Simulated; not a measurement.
# Pd4Te2, PBE: a self-consistent calculation at fixed positions

Program: an electronic-structure code (development build), plane waves with its own PAW datasets. The cell is a known structure type with other elements put in, at an estimated volume. It was generated, and needn't be a real material.

## Input

Lengths are in Å, energies in eV and positions fractional. Keys for the starting density, mixing and convergence are left out.

```yaml
crystal:
  lattice:
    - [2.30351043, 3.989793, 0.0]
    - [-2.30351043, 3.989793, 0.0]
    - [0.0, 0.0, 5.63435897]
  atoms:
    - { symbol: Pd, position: [0.0, 0.0, 0.0], spin: 1, spin_axis: [-0.57345, -0.51483, 0.63726] }
    - { symbol: Pd, position: [0.0, 0.0, 0.5], spin: 1, spin_axis: [-0.67977, 0.53854, 0.49787] }
    - { symbol: Te, position: [0.3333, 0.3334, 0.25] }
    - { symbol: Te, position: [0.6666, 0.6667, 0.75] }
    - { symbol: Pd, position: [0.3333, 0.3334, 0.75], spin: 1, spin_axis: [0.22419, 0.67719, -0.70082] }
    - { symbol: Pd, position: [0.6666, 0.6667, 0.25], spin: 1, spin_axis: [0.74126, 0.65943, -0.12522] }
kpoints:
  mp_grid: { grid: [5, 5, 3], shift: [0.0, 0.0, 0.0] }
magnetization:
  noncollinear: true
  spin_orbit: false
scf:
  occupations: { method: fermi_dirac }
hamiltonian:
  pseudopotentials: { kind: paw }
  xc: pbe
basis:
  ecutwfc: 420
```

## Result

- Free energy: -41852.4304 eV per cell, -6975.4051 eV per atom (its zero depends on the PAW datasets)
- Energy extrapolated to zero smearing: -41852.3675 eV per cell
- Valence electrons: 104
- k-points at the start of the run: 75
- Spin: spinor wavefunctions, with every site's spin moment under 0.01 μB

Electrons near each atom are the smooth valence density's integral over a sphere (radii in Å: Pd 1.40, Te 1.40). The spheres may overlap, only waves up to 11 Å⁻¹ are summed, and the values aren't ionic charges.

| Atom | Electrons |
|---|---|
| Pd 1 | 17.26 |
| Pd 2 | 17.26 |
| Te 3 | 14.17 |
| Te 4 | 14.17 |
| Pd 5 | 17.45 |
| Pd 6 | 17.45 |

Long-wave Fourier components of the smooth valence density, as its integral over the cell times exp(-iG·r), in electrons:

| h k l | d, Å | Re | Im |
|---|---|---|---|
| 0 1 0 | 3.990 | 2.52 | 0.01 |
| 1 0 0 | 3.990 | 2.52 | -0.01 |
| 1 1 0 | 3.990 | 2.53 | 0.00 |
| 0 1 1 | 3.256 | 4.18 | 0.00 |
| 0 1 -1 | 3.256 | -4.18 | 0.00 |
| 1 0 1 | 3.256 | 4.18 | 0.00 |
| 1 0 -1 | 3.256 | -4.18 | 0.00 |
| 1 1 1 | 3.256 | -4.18 | 0.00 |
| 1 1 -1 | 3.256 | 4.18 | 0.00 |
| 0 0 2 | 2.817 | -17.5 | 0.00 |
| 1 -1 0 | 2.304 | 50.2 | 0.02 |
| 1 2 0 | 2.304 | 50.2 | -0.01 |
| 2 1 0 | 2.304 | 50.2 | 0.01 |
| 0 1 2 | 2.301 | 34.0 | -0.01 |

This state isn't known to be the ground state.
